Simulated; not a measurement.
# Ag3SI, HSE06 with spin-orbit coupling: a self-consistent calculation at fixed positions

Program: an electronic-structure code (development build), plane waves with its own PAW datasets. The cell is strained, with displaced atoms. It was generated, and needn't be a real material.

## Input

Lengths are in Å, energies in eV and positions fractional. Keys for the starting density, mixing and convergence are left out.

```yaml
crystal:
  lattice:
    - [4.921942, 0.036889, 0.034144]
    - [0.036889, 5.035978, 0.095188]
    - [0.034144, 0.095188, 4.944209]
  atoms:
    - { symbol: Ag, position: [0.479138, 0.503026, 0.031103] }
    - { symbol: Ag, position: [0.980494, 0.491248, 0.508194] }
    - { symbol: Ag, position: [0.523251, 0.011167, 0.486449] }
    - { symbol: S, position: [0.477819, 0.507574, 0.515389] }
    - { symbol: I, position: [0.031095, 0.982137, 0.006179] }
kpoints:
  mp_grid: { grid: [2, 2, 2], shift: [0, 0, 0] }
magnetization:
  noncollinear: true
  spin_orbit: true
scf:
  occupations: { method: fermi_dirac, width: 0.1217 }
hamiltonian:
  pseudopotentials: { kind: paw_fr }
  xc: hse06
basis:
  ecutwfc: 420
```

## Result

The hybrid ran on the mesh above. Its free energy and density were then corrected to a 4×4×4 mesh, by adding the change that a PBE run showed between the two meshes.

- Free energy: -31197.2553 eV per cell, -6239.4511 eV per atom (its zero depends on the PAW datasets)
- Valence electrons: 80
- k-points at the start of the run: 8
- Spin: spinor wavefunctions, with every site's spin moment under 0.01 μB

Electrons near each atom are the smooth valence density's integral over a sphere (radii in Å: Ag 1.40, S 1.32, I 1.40). The spheres may overlap, only waves up to 11 Å⁻¹ are summed, and the values aren't ionic charges.

| Atom | Electrons |
|---|---|
| Ag 1 | 17.99 |
| Ag 2 | 17.99 |
| Ag 3 | 17.94 |
| S 4 | 5.53 |
| I 5 | 15.08 |

Long-wave Fourier components of the smooth valence density, as its integral over the cell times exp(-iG·r), in electrons:

| h k l | d, Å | Re | Im |
|---|---|---|---|
| 0 1 0 | 5.033 | -6.90 | 0.05 |
| 0 0 1 | 4.941 | -6.98 | -3.78 |
| 1 0 0 | 4.921 | -6.78 | -1.09 |
| 0 1 1 | 3.595 | 1.17 | 3.22 |
| 1 1 0 | 3.544 | 1.24 | 1.46 |
| 1 0 1 | 3.510 | 0.52 | -3.45 |
| 1 -1 0 | 3.494 | 0.08 | -0.65 |
| 1 0 -1 | 3.464 | 1.07 | -11.0 |
| 0 1 -1 | 3.461 | 0.88 | 3.04 |
| 1 1 1 | 2.931 | 44.4 | -2.30 |
| 1 -1 -1 | 2.876 | 42.9 | 0.40 |
| 1 1 -1 | 2.832 | 42.3 | 1.97 |
| 1 -1 1 | 2.830 | 43.1 | -3.71 |
| 0 2 0 | 2.516 | 42.8 | 0.96 |

This state isn't known to be the ground state.
